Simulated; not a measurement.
# YbPbAu, r2SCAN: a self-consistent calculation at fixed positions

Program: an electronic-structure code (development build), plane waves with its own PAW datasets. The cell is a known structure type with other elements put in, then strained and with its atoms displaced. It was generated, and needn't be a real material.

## Input

Lengths are in Å, energies in eV and positions fractional. Keys for the starting density, mixing and convergence are left out.

```yaml
crystal:
  lattice:
    - [-0.057875, 3.338832, 3.387397]
    - [3.225439, -0.022051, 3.351573]
    - [3.212422, 3.289991, -0.009034]
  atoms:
    - { symbol: Yb, position: [0.491272, 0.534719, 0.491023] }
    - { symbol: Pb, position: [0.018603, 0.007066, 0.996452] }
    - { symbol: Au, position: [0.221556, 0.234504, 0.274813] }
kpoints:
  mp_grid: { grid: [5, 5, 5], shift: [0.5, 0.0, 0.5] }
magnetization:
  spin_polarized: false
scf:
  occupations: { method: fermi_dirac }
  lower_state_search: standard
hamiltonian:
  pseudopotentials: { kind: paw }
  xc: r2scan
basis:
  ecutwfc: 500
```

## Result

- Free energy: -38891.9047 eV per cell, -12963.9682 eV per atom (its zero depends on the PAW datasets)
- Energy extrapolated to zero smearing: -38891.8234 eV per cell
- Valence electrons: 57
- k-points at the start of the run: 63
- Spin: not polarised

Electrons near each atom are the smooth valence density's integral over a sphere (radii in Å: Yb 1.40, Pb 1.40, Au 1.40). The spheres may overlap, only waves up to 11 Å⁻¹ are summed, and the values aren't ionic charges.

| Atom | Electrons |
|---|---|
| Yb 1 | 22.12 |
| Pb 2 | 12.24 |
| Au 3 | 18.13 |

Long-wave Fourier components of the smooth valence density, as its integral over the cell times exp(-iG·r), in electrons:

| h k l | d, Å | Re | Im |
|---|---|---|---|
| 1 0 0 | 3.883 | -6.78 | -16.0 |
| 0 1 0 | 3.828 | -7.42 | -10.3 |
| 0 0 1 | 3.806 | -11.4 | -14.7 |
| 1 1 1 | 3.792 | -10.9 | 14.5 |
| 1 1 0 | 3.374 | 13.2 | -7.70 |
| 1 0 1 | 3.325 | 12.8 | 0.87 |
| 0 1 1 | 3.247 | 12.5 | -2.22 |
| 2 1 1 | 2.377 | 28.1 | 0.54 |
| 0 1 -1 | 2.359 | 27.6 | -1.87 |
| 1 0 -1 | 2.355 | 27.8 | 2.16 |
| 1 -1 0 | 2.348 | 27.7 | 4.05 |
| 1 2 1 | 2.324 | 26.9 | -3.45 |
| 1 1 2 | 2.299 | 27.6 | -1.61 |
| 2 1 0 | 2.041 | -11.1 | 6.55 |

This state isn't known to be the ground state.
